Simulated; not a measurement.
# Pd3Pb2La4, PBE with spin-orbit coupling: a self-consistent calculation at fixed positions

Program: an electronic-structure code (development build), plane waves with its own PAW datasets. The cell is a crystal's, with a point defect. It was generated, and needn't be a real material.

## Input

Lengths are in Å, energies in eV and positions fractional. Keys for the starting density, mixing and convergence are left out.

```yaml
crystal:
  lattice:
    - [8.101917, -0.114023, -0.097383]
    - [-0.114023, 8.184847, -0.06214]
    - [-0.048179, -0.030743, 3.96373]
  atoms:
    - { symbol: Pd, position: [0.40285, 0.890469, 0.957431] }
    - { symbol: Pd, position: [0.0991, 0.407211, 0.982271] }
    - { symbol: Pd, position: [0.607843, 0.129895, 0.897317] }
    - { symbol: Pb, position: [0.984946, 0.984154, 0.95921] }
    - { symbol: Pb, position: [0.478441, 0.490576, 0.02018] }
    - { symbol: La, position: [0.199216, 0.704694, 0.419553] }
    - { symbol: La, position: [0.292702, 0.201514, 0.52759] }
    - { symbol: La, position: [0.802685, 0.312438, 0.46137] }
    - { symbol: La, position: [0.620786, 0.814288, 0.468033] }
kpoints:
  mp_grid: { grid: [3, 3, 5], shift: [0.5, 0.0, 0.5] }
magnetization:
  noncollinear: true
  spin_orbit: true
scf:
  occupations: { method: gaussian, width: 0.0427 }
hamiltonian:
  pseudopotentials: { kind: paw_fr }
  xc: pbe
basis:
  ecutwfc: 420
```

## Result

- Free energy: -69842.3330 eV per cell, -7760.2592 eV per atom (its zero depends on the PAW datasets)
- Energy extrapolated to zero smearing: -69842.3304 eV per cell
- Valence electrons: 126
- k-points at the start of the run: 23
- Spin: spinor wavefunctions, with every site's spin moment under 0.01 μB

Electrons near each atom are the smooth valence density's integral over a sphere (radii in Å: Pd 1.40, Pb 1.40, La 1.40). The spheres may overlap, only waves up to 11 Å⁻¹ are summed, and the values aren't ionic charges.

| Atom | Electrons |
|---|---|
| Pd 1 | 17.50 |
| Pd 2 | 17.23 |
| Pd 3 | 17.37 |
| Pb 4 | 12.07 |
| Pb 5 | 12.16 |
| La 6 | 8.23 |
| La 7 | 8.20 |
| La 8 | 8.20 |
| La 9 | 8.30 |

Long-wave Fourier components of the smooth valence density, as its integral over the cell times exp(-iG·r), in electrons:

| h k l | d, Å | Re | Im |
|---|---|---|---|
| 0 1 0 | 8.182 | 10.8 | -10.4 |
| 1 0 0 | 8.098 | -16.5 | -12.1 |
| 1 -1 0 | 5.838 | -20.7 | 17.3 |
| 1 1 0 | 5.676 | -1.40 | 1.45 |
| 0 2 0 | 4.091 | 8.16 | 17.8 |
| 2 0 0 | 4.049 | 17.0 | -12.3 |
| 0 0 1 | 3.962 | 35.0 | 10.5 |
| 1 -2 0 | 3.694 | -7.16 | -11.8 |
| 2 -1 0 | 3.670 | 14.6 | 5.67 |
| 1 2 0 | 3.611 | 15.1 | 5.61 |
| 1 0 -1 | 3.594 | -3.91 | -2.49 |
| 2 1 0 | 3.589 | -7.48 | 12.1 |
| 0 1 -1 | 3.589 | -1.81 | -17.3 |
| 0 1 1 | 3.544 | 12.5 | 5.36 |

This state isn't known to be the ground state.
